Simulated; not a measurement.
# Rh2Ba2, r2SCAN: a self-consistent calculation at fixed positions

Program: an electronic-structure code (development build), plane waves with its own PAW datasets. The cell is a known structure type with other elements put in, at an estimated volume. It was generated, and needn't be a real material.

## Input

Lengths are in Å, energies in eV and positions fractional. Keys for the starting density, mixing and convergence are left out.

```yaml
crystal:
  lattice:
    - [5.03982491, 0.0, 0.0]
    - [0.0, 5.03982491, 0.0]
    - [0.0, 0.0, 4.05070053]
  atoms:
    - { symbol: Rh, position: [0.0, 0.0, 0.0] }
    - { symbol: Ba, position: [0.0, 0.5, 0.5] }
    - { symbol: Ba, position: [0.5, 0.0, 0.5] }
    - { symbol: Rh, position: [0.5, 0.5, 0.0] }
kpoints:
  mp_grid: { grid: [4, 4, 5], shift: [0.5, 0.5, 0.5] }
magnetization:
  spin_polarized: false
scf:
  occupations: { method: cold, width: 0.0111 }
  lower_state_search: "off"
hamiltonian:
  pseudopotentials: { kind: paw }
  xc: r2scan
basis:
  ecutwfc: 500
```

## Result

- Free energy: -24759.0044 eV per cell, -6189.7511 eV per atom (its zero depends on the PAW datasets)
- Energy extrapolated to zero smearing: -24759.0044 eV per cell
- Valence electrons: 54
- k-points at the start of the run: 9
- Spin: not polarised

Electrons near each atom are the smooth valence density's integral over a sphere (radii in Å: Rh 1.40, Ba 1.40). The spheres may overlap, only waves up to 11 Å⁻¹ are summed, and the values aren't ionic charges.

| Atom | Electrons |
|---|---|
| Rh 1 | 16.14 |
| Ba 2 | 7.48 |
| Ba 3 | 7.48 |
| Rh 4 | 16.14 |

Long-wave Fourier components of the smooth valence density, as its integral over the cell times exp(-iG·r), in electrons:

| h k l | d, Å | Re | Im |
|---|---|---|---|
| 0 0 1 | 4.051 | 15.8 | 0.00 |
| 1 1 0 | 3.564 | 15.5 | 0.00 |
| 1 -1 0 | 3.564 | 15.5 | 0.00 |
| 1 1 1 | 2.676 | 24.7 | 0.00 |
| 1 1 -1 | 2.676 | 24.7 | 0.00 |
| 1 -1 1 | 2.676 | 24.7 | 0.00 |
| 1 -1 -1 | 2.676 | 24.7 | 0.00 |
| 0 2 0 | 2.520 | 22.9 | 0.00 |
| 2 0 0 | 2.520 | 22.9 | 0.00 |
| 0 2 1 | 2.140 | 12.1 | 0.00 |
| 0 2 -1 | 2.140 | 12.1 | 0.00 |
| 2 0 1 | 2.140 | 12.1 | 0.00 |
| 2 0 -1 | 2.140 | 12.1 | 0.00 |
| 0 0 2 | 2.025 | 15.4 | 0.00 |

This state isn't known to be the ground state.
